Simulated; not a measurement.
# Ir2I6, PBE: a self-consistent calculation at fixed positions

Program: an electronic-structure code (development build), plane waves with its own PAW datasets. The cell is a known structure type with other elements put in, then strained and with its atoms displaced. It was generated, and needn't be a real material.

## Input

Lengths are in Å, energies in eV and positions fractional. Keys for the starting density, mixing and convergence are left out.

```yaml
crystal:
  lattice:
    - [3.721623, 6.496581, 0.039827]
    - [-3.629718, 6.443519, 0.015075]
    - [-0.007582, -4.283845, 6.746345]
  atoms:
    - { symbol: Ir, position: [0.201484, 0.165439, 0.561616] }
    - { symbol: Ir, position: [0.838119, 0.805975, 0.4644] }
    - { symbol: I, position: [0.397717, 0.066394, 0.220958] }
    - { symbol: I, position: [0.689037, 0.450777, 0.207898] }
    - { symbol: I, position: [0.066364, 0.774912, 0.231145] }
    - { symbol: I, position: [0.549389, 0.904462, 0.746975] }
    - { symbol: I, position: [0.227906, 0.633952, 0.768032] }
    - { symbol: I, position: [0.889561, 0.284236, 0.761607] }
kpoints:
  mp_grid: { grid: [3, 3, 3], shift: [0.5, 0.5, 0.0] }
magnetization:
  spin_polarized: false
scf:
  occupations: { method: fermi_dirac }
  lower_state_search: "off"
hamiltonian:
  pseudopotentials: { kind: paw }
  xc: pbe
basis:
  ecutwfc: 420
```

## Result

- Free energy: -68943.6578 eV per cell, -8617.9572 eV per atom (its zero depends on the PAW datasets)
- Energy extrapolated to zero smearing: -68943.5593 eV per cell
- Valence electrons: 136
- k-points at the start of the run: 14
- Spin: not polarised

Electrons near each atom are the smooth valence density's integral over a sphere (radii in Å: Ir 1.40, I 1.40). The spheres may overlap, only waves up to 11 Å⁻¹ are summed, and the values aren't ionic charges.

| Atom | Electrons |
|---|---|
| Ir 1 | 15.45 |
| Ir 2 | 15.38 |
| I 3 | 14.93 |
| I 4 | 14.96 |
| I 5 | 14.92 |
| I 6 | 15.00 |
| I 7 | 14.93 |
| I 8 | 14.93 |

Long-wave Fourier components of the smooth valence density, as the integral over the cell of the density times exp(-iG·r), in electrons:

| h k l | d, Å | Re | Im |
|---|---|---|---|
| 0 0 1 | 6.764 | -17.8 | 3.00 |
| 1 1 -1 | 6.149 | 9.76 | -0.43 |
| 1 0 0 | 6.148 | 7.63 | -3.30 |
| 0 1 0 | 6.060 | 13.4 | 10.0 |
| 1 1 0 | 5.476 | -13.2 | -7.37 |
| 1 0 -1 | 5.407 | -18.8 | -1.74 |
| 0 1 -1 | 5.388 | -20.7 | -1.24 |
| 1 0 1 | 4.003 | -3.98 | 3.23 |
| 1 1 -2 | 3.976 | -1.60 | 3.79 |
| 0 1 1 | 3.961 | -5.78 | -2.72 |
| 2 1 -1 | 3.743 | -7.24 | -7.59 |
| 1 2 -1 | 3.697 | -13.1 | 7.02 |
| 1 -1 0 | 3.675 | -11.2 | -15.2 |
| 1 1 1 | 3.451 | 23.8 | -4.17 |

This state isn't known to be the ground state.
